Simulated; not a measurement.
# SnCLa2, revPBE: a self-consistent calculation at fixed positions

Program: an electronic-structure code (development build), plane waves with its own PAW datasets. The cell is a known structure type with other elements put in, at an estimated volume. It was generated, and needn't be a real material.

## Input

Lengths are in Å, energies in eV and positions fractional. Keys for the starting density, mixing and convergence are left out.

```yaml
crystal:
  lattice:
    - [1.955117, 3.386355, 0.0]
    - [-1.955117, 3.386355, 0.0]
    - [0.0, -2.25757, 7.290428]
  atoms:
    - { symbol: Sn, position: [0.0, 0.0001, 0.0001] }
    - { symbol: C, position: [0.5, 0.5, 0.5] }
    - { symbol: La, position: [0.2322, 0.2322, 0.6966] }
    - { symbol: La, position: [0.7678, 0.7678, 0.3034] }
kpoints:
  mp_grid: { grid: [5, 5, 3], shift: [0.0, 0.0, 0.0] }
magnetization:
  spin_polarized: false
scf:
  occupations: { method: tetrahedron }
  lower_state_search: "off"
hamiltonian:
  pseudopotentials: { kind: paw }
  xc: revpbe
basis:
  ecutwfc: 420
```

## Result

- Free energy: -18796.4794 eV per cell, -4699.1198 eV per atom (its zero depends on the PAW datasets)
- Valence electrons: 40
- k-points at the start of the run: 38
- Spin: not polarised

Electrons near each atom are the smooth valence density's integral over a sphere (radii in Å: Sn 1.40, C 1.06, La 1.40). The spheres may overlap, only waves up to 11 Å⁻¹ are summed, and the values aren't ionic charges.

| Atom | Electrons |
|---|---|
| Sn 1 | 12.36 |
| C 2 | 3.56 |
| La 3 | 8.32 |
| La 4 | 8.32 |

Long-wave Fourier components of the smooth valence density, as its integral over the cell times exp(-iG·r), in electrons:

| h k l | d, Å | Re | Im |
|---|---|---|---|
| 0 0 1 | 7.290 | 2.87 | -0.01 |
| 0 0 2 | 3.645 | 4.02 | -0.01 |
| 0 1 0 | 3.346 | 7.22 | -0.01 |
| 1 1 -1 | 3.346 | 7.22 | 0.00 |
| 1 0 0 | 3.346 | 7.22 | 0.00 |
| 0 1 -1 | 3.235 | 2.50 | 0.00 |
| 1 1 0 | 3.235 | 2.50 | -0.01 |
| 1 0 -1 | 3.235 | 2.50 | 0.01 |
| 0 1 1 | 2.879 | 16.9 | -0.01 |
| 1 1 -2 | 2.879 | 16.9 | 0.01 |
| 1 0 1 | 2.879 | 16.9 | -0.01 |
| 0 1 -2 | 2.678 | 8.64 | 0.00 |
| 1 0 -2 | 2.678 | 8.64 | 0.01 |
| 1 1 1 | 2.678 | 8.64 | -0.01 |

This state isn't known to be the ground state.
